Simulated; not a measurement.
# BaTiSi3, a composed functional: a self-consistent calculation at fixed positions

Program: an electronic-structure code (development build), plane waves with its own PAW datasets. The cell is a known structure type with other elements put in, at an estimated volume. It was generated, and needn't be a real material.

## Input

Lengths are in Å, energies in eV and positions fractional. Keys for the starting density, mixing and convergence are left out.

```yaml
crystal:
  lattice:
    - [4.42742607, 0.0, 0.0]
    - [0.01120004, 4.42741494, 0.0]
    - [0.01120004, 0.01117878, 4.42739369]
  atoms:
    - { symbol: Ba, position: [0.0, 0.0, 0.0] }
    - { symbol: Ti, position: [0.487, 0.487, 0.487], spin: 1.0 }
    - { symbol: Si, position: [0.5092, 0.5092, 0.0189] }
    - { symbol: Si, position: [0.0189, 0.5092, 0.5092] }
    - { symbol: Si, position: [0.5092, 0.0189, 0.5092] }
kpoints:
  mp_grid: { grid: [2, 2, 2], shift: [0, 0, 0] }
magnetization:
  spin_polarized: true
scf:
  occupations: { method: fermi_dirac }
hamiltonian:
  pseudopotentials: { kind: paw }
  xc:
    exchange: hjs_pbesol
    correlation: pbesol
    exx: { coeff: 0.304, omega: 0.177 }
basis:
  ecutwfc: 420
```

## Result

The hybrid ran on the mesh above. Its free energy and density were then corrected to a 4×4×4 mesh, by adding the change that a PBEsol run showed between the two meshes.

- Free energy: -10259.1206 eV per cell, -2051.8241 eV per atom (its zero depends on the PAW datasets)
- Valence electrons: 34
- k-points at the start of the run: 4
- Spin: collinear, with every site's spin moment under 0.01 μB

Electrons near each atom are the smooth valence density's integral over a sphere (radii in Å: Ba 1.40, Ti 1.40, Si 1.40). The spheres may overlap, only waves up to 11 Å⁻¹ are summed, and the values aren't ionic charges.

| Atom | Electrons |
|---|---|
| Ba 1 | 7.58 |
| Ti 2 | 12.43 |
| Si 3 | 3.68 |
| Si 4 | 3.68 |
| Si 5 | 3.68 |

Long-wave Fourier components of the smooth valence density, as its integral over the cell times exp(-iG·r), in electrons:

| h k l | d, Å | Re | Im |
|---|---|---|---|
| 1 0 0 | 4.427 | -5.86 | -0.82 |
| 0 0 1 | 4.427 | -5.86 | -0.82 |
| 0 1 0 | 4.427 | -5.86 | -0.82 |
| 0 1 1 | 3.135 | 10.2 | 1.60 |
| 1 0 1 | 3.135 | 10.2 | 1.60 |
| 1 1 0 | 3.135 | 10.2 | 1.60 |
| 1 0 -1 | 3.127 | 10.2 | 0.00 |
| 1 -1 0 | 3.127 | 10.2 | 0.00 |
| 0 1 -1 | 3.127 | 10.2 | 0.00 |
| 1 1 1 | 2.563 | -2.14 | -2.02 |
| 1 -1 1 | 2.554 | -2.29 | -0.67 |
| 1 -1 -1 | 2.554 | -2.29 | 0.67 |
| 1 1 -1 | 2.554 | -2.29 | -0.67 |
| 2 0 0 | 2.214 | 7.34 | 0.72 |

This state isn't known to be the ground state.
